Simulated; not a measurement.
# Ag4S6Ge2, r2SCAN: a self-consistent calculation at fixed positions

Program: an electronic-structure code (development build), plane waves with its own PAW datasets. The cell matches entry 7209367 of the Crystallography Open Database, at 1.033 times its volume per atom.

## Input

Lengths are in Å, energies in eV and positions fractional. Keys for the starting density, mixing and convergence are left out.

```yaml
crystal:
  lattice:
    - [5.959481, 3.577913, 0.0]
    - [5.959481, -3.577913, 0.0]
    - [0.0, 0.0, -6.412849]
  atoms:
    - { symbol: Ag, position: [0.998, 0.306, 0.027] }
    - { symbol: Ag, position: [0.002, 0.694, 0.527] }
    - { symbol: Ag, position: [0.694, 0.002, 0.027] }
    - { symbol: Ag, position: [0.306, 0.998, 0.527] }
    - { symbol: S, position: [0.319, 0.681, 0.689] }
    - { symbol: S, position: [0.681, 0.319, 0.189] }
    - { symbol: S, position: [0.948, 0.336, 0.596] }
    - { symbol: S, position: [0.052, 0.664, 0.096] }
    - { symbol: S, position: [0.664, 0.052, 0.596] }
    - { symbol: S, position: [0.336, 0.948, 0.096] }
    - { symbol: Ge, position: [0.405, 0.595, 0.048] }
    - { symbol: Ge, position: [0.595, 0.405, 0.548] }
kpoints:
  mp_grid: { grid: [3, 3, 3], shift: [0.5, 0.5, 0.5] }
magnetization:
  spin_polarized: false
scf:
  occupations: { method: fermi_dirac }
  lower_state_search: "off"
hamiltonian:
  pseudopotentials: { kind: paw }
  xc: r2scan
basis:
  ecutwfc: 500
```

## Result

- Free energy: -44457.5521 eV per cell, -3704.7960 eV per atom (its zero depends on the PAW datasets)
- Energy extrapolated to zero smearing: -44457.5513 eV per cell
- Valence electrons: 140
- k-points at the start of the run: 8
- Spin: not polarised

Electrons near each atom are the smooth valence density's integral over a sphere (radii in Å: Ag 1.40, S 1.32, Ge 1.40). The spheres may overlap, only waves up to 11 Å⁻¹ are summed, and the values aren't ionic charges.

| Atom | Electrons |
|---|---|
| Ag 1 | 18.01 |
| Ag 2 | 18.01 |
| Ag 3 | 18.01 |
| Ag 4 | 18.01 |
| S 5 | 5.53 |
| S 6 | 5.53 |
| S 7 | 5.31 |
| S 8 | 5.31 |
| S 9 | 5.31 |
| S 10 | 5.31 |
| Ge 11 | 13.18 |
| Ge 12 | 13.18 |

Long-wave Fourier components of the smooth valence density, as the integral over the cell of the density times exp(-iG·r), in electrons:

| h k l | d, Å | Re | Im |
|---|---|---|---|
| 0 1 0 | 6.135 | 2.07 | 0.00 |
| 1 0 0 | 6.135 | 2.07 | 0.00 |
| 1 1 0 | 5.960 | 7.55 | 0.00 |
| 0 1 1 | 4.433 | -2.44 | -11.6 |
| 0 1 -1 | 4.433 | 2.44 | -11.6 |
| 1 0 1 | 4.433 | 2.44 | 11.6 |
| 1 0 -1 | 4.433 | -2.44 | 11.6 |
| 1 -1 0 | 3.578 | -27.3 | 0.00 |
| 1 2 0 | 3.474 | -53.8 | 0.00 |
| 2 1 0 | 3.474 | -53.8 | 0.00 |
| 0 0 2 | 3.206 | 66.1 | -43.7 |
| 1 -1 1 | 3.124 | 5.49 | 57.8 |
| 1 -1 -1 | 3.124 | -5.49 | 57.8 |
| 0 2 0 | 3.067 | 11.8 | 0.00 |

This state isn't known to be the ground state.
